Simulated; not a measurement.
# Co4Ge4, PBE: a self-consistent calculation at fixed positions

Program: an electronic-structure code (development build), plane waves with its own PAW datasets. The cell is a known structure type with other elements put in, at an estimated volume. It was generated, and needn't be a real material.

## Input

Lengths are in Å, energies in eV and positions fractional. Keys for the starting density, mixing and convergence are left out.

```yaml
crystal:
  lattice:
    - [5.48112568, -4.55531006, 0.0]
    - [1.82704189, 4.55531006, 0.0]
    - [0.0, 0.0, -6.69218047]
  atoms:
    - { symbol: Co, position: [0.42935, 0.71195, 0.75], spin: 3.0 }
    - { symbol: Co, position: [0.92935, 0.21195, 0.75], spin: -3.0 }
    - { symbol: Co, position: [0.07065, 0.78805, 0.25], spin: 3.0 }
    - { symbol: Co, position: [0.57065, 0.28805, 0.25], spin: -3.0 }
    - { symbol: Ge, position: [0.289, 0.133, 0.75] }
    - { symbol: Ge, position: [0.789, 0.633, 0.75] }
    - { symbol: Ge, position: [0.211, 0.367, 0.25] }
    - { symbol: Ge, position: [0.711, 0.867, 0.25] }
kpoints:
  mp_grid: { grid: [3, 4, 3], shift: [0.0, 0.0, 0.0] }
magnetization:
  spin_polarized: true
scf:
  occupations: { method: fermi_dirac }
hamiltonian:
  pseudopotentials: { kind: paw }
  xc: pbe
basis:
  ecutwfc: 420
```

## Result

- Free energy: -37674.0431 eV per cell, -4709.2554 eV per atom (its zero depends on the PAW datasets)
- Energy extrapolated to zero smearing: -37673.8738 eV per cell
- Valence electrons: 124
- k-points at the start of the run: 14
- Spin: collinear
- Total spin moment of the cell: about 0.0 μB

Electrons near each atom are the smooth valence density's integral over a sphere (radii in Å: Co 1.39, Ge 1.40). The spheres may overlap, only waves up to 11 Å⁻¹ are summed, and the values aren't ionic charges. The spin moments are the program's own, from other spheres that don't overlap.

| Atom | Electrons | Spin moment, μB |
|---|---|---|
| Co 1 | 16.00 | 1.87 |
| Co 2 | 16.00 | -1.87 |
| Co 3 | 16.00 | 1.87 |
| Co 4 | 16.00 | -1.87 |
| Ge 5 | 12.58 | -0.02 |
| Ge 6 | 12.58 | 0.02 |
| Ge 7 | 12.58 | -0.02 |
| Ge 8 | 12.58 | 0.02 |

Long-wave Fourier components of the smooth valence density, as its integral over the cell times exp(-iG·r), in electrons:

| h k l | d, Å | Re | Im |
|---|---|---|---|
| 1 -1 0 | 4.555 | 13.8 | 0.00 |
| 1 -1 1 | 3.766 | -18.3 | 0.00 |
| 1 -1 -1 | 3.766 | 18.3 | 0.00 |
| 2 0 0 | 3.392 | -2.67 | 0.00 |
| 1 1 0 | 3.392 | -2.67 | 0.00 |
| 0 0 2 | 3.346 | -93.7 | 0.00 |
| 2 0 1 | 3.025 | -57.1 | 0.00 |
| 2 0 -1 | 3.025 | 57.1 | 0.00 |
| 1 1 1 | 3.025 | 57.1 | 0.00 |
| 1 1 -1 | 3.025 | -57.1 | 0.00 |
| 1 -1 2 | 2.697 | -10.5 | 0.00 |
| 1 -1 -2 | 2.697 | -10.5 | 0.00 |
| 2 0 2 | 2.382 | 1.66 | 0.00 |
| 2 0 -2 | 2.382 | 1.66 | 0.00 |

A later search on this cell and these settings reached a state 3.0 meV per atom lower, so the state above isn't the ground state.
